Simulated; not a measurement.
# O4Na4Cu4, PBE +U: a self-consistent calculation at fixed positions

Program: an electronic-structure code (development build), plane waves with its own PAW datasets. The cell is strained, with displaced atoms. It was generated, and needn't be a real material.

## Input

Lengths are in Å, energies in eV and positions fractional. Keys for the starting density, mixing and convergence are left out.

```yaml
crystal:
  lattice:
    - [-0.073419, -0.044248, 4.557383]
    - [4.31832, -4.540704, 2.250988]
    - [4.399946, 4.54891, -2.390438]
  atoms:
    - { symbol: O, position: [0.711559, 0.184698, 0.17781] }
    - { symbol: O, position: [0.089066, 0.178293, 0.827249] }
    - { symbol: O, position: [0.795723, 0.809252, 0.822196] }
    - { symbol: O, position: [0.454753, 0.77757, 0.169308] }
    - { symbol: Na, position: [0.282413, 0.185746, 0.173005] }
    - { symbol: Na, position: [0.585948, 0.195768, 0.782123] }
    - { symbol: Na, position: [0.237958, 0.848285, 0.857226] }
    - { symbol: Na, position: [0.897777, 0.842706, 0.172667] }
    - { symbol: Cu, position: [0.878814, 0.218082, 0.49589] }
    - { symbol: Cu, position: [0.950012, 0.477953, 0.790549] }
    - { symbol: Cu, position: [0.592174, 0.791093, 0.498634] }
    - { symbol: Cu, position: [0.571848, 0.504054, 0.191132] }
kpoints:
  mp_grid: { grid: [5, 3, 3], shift: [0.0, 0.0, 0.0] }
magnetization:
  spin_polarized: true
scf:
  occupations: { method: fermi_dirac }
hamiltonian:
  pseudopotentials: { kind: paw }
  xc: pbe
  hubbard:
    projectors: all-electron-ortho-atomic
    sites: [{ species: Cu, l: d, u_eff: 3.77 }]
basis:
  ecutwfc: 420
```

## Result

- Free energy: -34713.2712 eV per cell, -2892.7726 eV per atom (its zero depends on the PAW datasets)
- Energy extrapolated to zero smearing: -34713.2711 eV per cell
- Valence electrons: 136
- k-points at the start of the run: 23
- Spin: collinear, with every site's spin moment under 0.01 μB

Electrons near each atom are the smooth valence density's integral over a sphere (radii in Å: O 0.95, Na 1.40, Cu 1.40). The spheres may overlap, only waves up to 11 Å⁻¹ are summed, and the values aren't ionic charges.

| Atom | Electrons |
|---|---|
| O 1 | 5.62 |
| O 2 | 5.63 |
| O 3 | 5.57 |
| O 4 | 5.69 |
| Na 5 | 8.76 |
| Na 6 | 8.48 |
| Na 7 | 8.86 |
| Na 8 | 8.63 |
| Cu 9 | 18.52 |
| Cu 10 | 18.66 |
| Cu 11 | 18.42 |
| Cu 12 | 19.14 |

Long-wave Fourier components of the smooth valence density, as the integral over the cell of the density times exp(-iG·r), in electrons:

| h k l | d, Å | Re | Im |
|---|---|---|---|
| 0 0 1 | 6.280 | 0.43 | 0.04 |
| 0 1 0 | 6.271 | -4.06 | -3.35 |
| 0 1 -1 | 4.522 | -11.6 | 2.14 |
| 0 1 1 | 4.357 | -3.76 | 2.41 |
| 1 1 -1 | 4.099 | 0.21 | 38.6 |
| 1 0 -1 | 4.091 | -1.58 | -48.6 |
| 1 0 0 | 4.038 | -2.68 | 31.7 |
| 1 1 0 | 3.985 | 1.23 | -29.2 |
| 0 0 2 | 3.140 | -20.4 | -3.76 |
| 0 2 0 | 3.136 | -26.1 | 6.01 |
| 1 1 -2 | 3.061 | 0.17 | -5.06 |
| 1 0 -2 | 3.031 | -6.66 | -13.7 |
| 1 2 -1 | 3.014 | -5.73 | 5.35 |
| 1 -1 0 | 3.007 | -0.92 | 10.6 |

This state isn't known to be the ground state.
